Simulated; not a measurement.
# EuReO6Ba2, r2SCAN: a self-consistent calculation at fixed positions

Program: an electronic-structure code (development build), plane waves with its own PAW datasets. The cell is disordered. It was generated, and needn't be a real material.

## Input

Lengths are in Å, energies in eV and positions fractional. Keys for the starting density, mixing and convergence are left out.

```yaml
crystal:
  lattice:
    - [4.778128, 0.10504, 1.027939]
    - [0.538727, 5.278466, -1.598371]
    - [0.050062, -0.395366, 6.51251]
  atoms:
    - { symbol: Eu, position: [0.898678, 0.559664, 0.237772] }
    - { symbol: Re, position: [0.125262, 0.069312, 0.894084] }
    - { symbol: O, position: [0.93694, 0.262398, 0.4106] }
    - { symbol: O, position: [0.252666, 0.450781, 0.42121] }
    - { symbol: O, position: [0.904728, 0.823804, 0.01795] }
    - { symbol: O, position: [0.483225, 0.376113, 0.108937] }
    - { symbol: O, position: [0.359497, 0.739019, 0.53134] }
    - { symbol: O, position: [0.366628, 0.514239, 0.936047] }
    - { symbol: Ba, position: [0.387764, 0.957756, 0.22844] }
    - { symbol: Ba, position: [0.682748, 0.092772, 0.677822] }
kpoints:
  mp_grid: { grid: [4, 4, 3], shift: [0.0, 0.5, 0.5] }
magnetization:
  spin_polarized: false
scf:
  occupations: { method: fermi_dirac, width: 0.0107 }
  lower_state_search: standard
hamiltonian:
  pseudopotentials: { kind: paw }
  xc: r2scan
basis:
  ecutwfc: 500
```

## Result

- Free energy: -34984.3330 eV per cell, -3498.4333 eV per atom (its zero depends on the PAW datasets)
- Energy extrapolated to zero smearing: -34984.3311 eV per cell
- Valence electrons: 88
- k-points at the start of the run: 24
- Spin: not polarised

Electrons near each atom are the smooth valence density's integral over a sphere (radii in Å: Eu 1.40, Re 1.40, O 0.95, Ba 1.40). The spheres may overlap, only waves up to 11 Å⁻¹ are summed, and the values aren't ionic charges.

| Atom | Electrons |
|---|---|
| Eu 1 | 14.81 |
| Re 2 | 13.53 |
| O 3 | 5.61 |
| O 4 | 5.45 |
| O 5 | 5.62 |
| O 6 | 5.51 |
| O 7 | 5.54 |
| O 8 | 5.48 |
| Ba 9 | 7.56 |
| Ba 10 | 7.62 |

Long-wave Fourier components of the smooth valence density, as the integral over the cell of the density times exp(-iG·r), in electrons:

| h k l | d, Å | Re | Im |
|---|---|---|---|
| 0 0 1 | 5.929 | 8.78 | -13.4 |
| 0 1 0 | 5.149 | -2.57 | -2.26 |
| 0 1 -1 | 4.868 | -0.18 | -18.5 |
| 1 0 0 | 4.725 | 8.43 | -7.66 |
| 1 0 1 | 4.251 | 8.36 | -7.17 |
| 1 1 0 | 3.756 | 0.76 | -2.65 |
| 1 -1 1 | 3.521 | 10.3 | -6.73 |
| 0 1 1 | 3.331 | 7.95 | 17.3 |
| 1 0 -1 | 3.312 | -2.24 | 3.10 |
| 1 1 -1 | 3.274 | 4.47 | -10.9 |
| 1 -1 0 | 3.260 | 2.13 | -0.84 |
| 0 1 -2 | 3.107 | -6.13 | -0.46 |
| 1 1 1 | 3.080 | -0.12 | 18.0 |
| 0 0 2 | 2.964 | 3.87 | 6.70 |

This state isn't known to be the ground state. Spin polarisation was switched off, and a magnetic state may lie much lower.
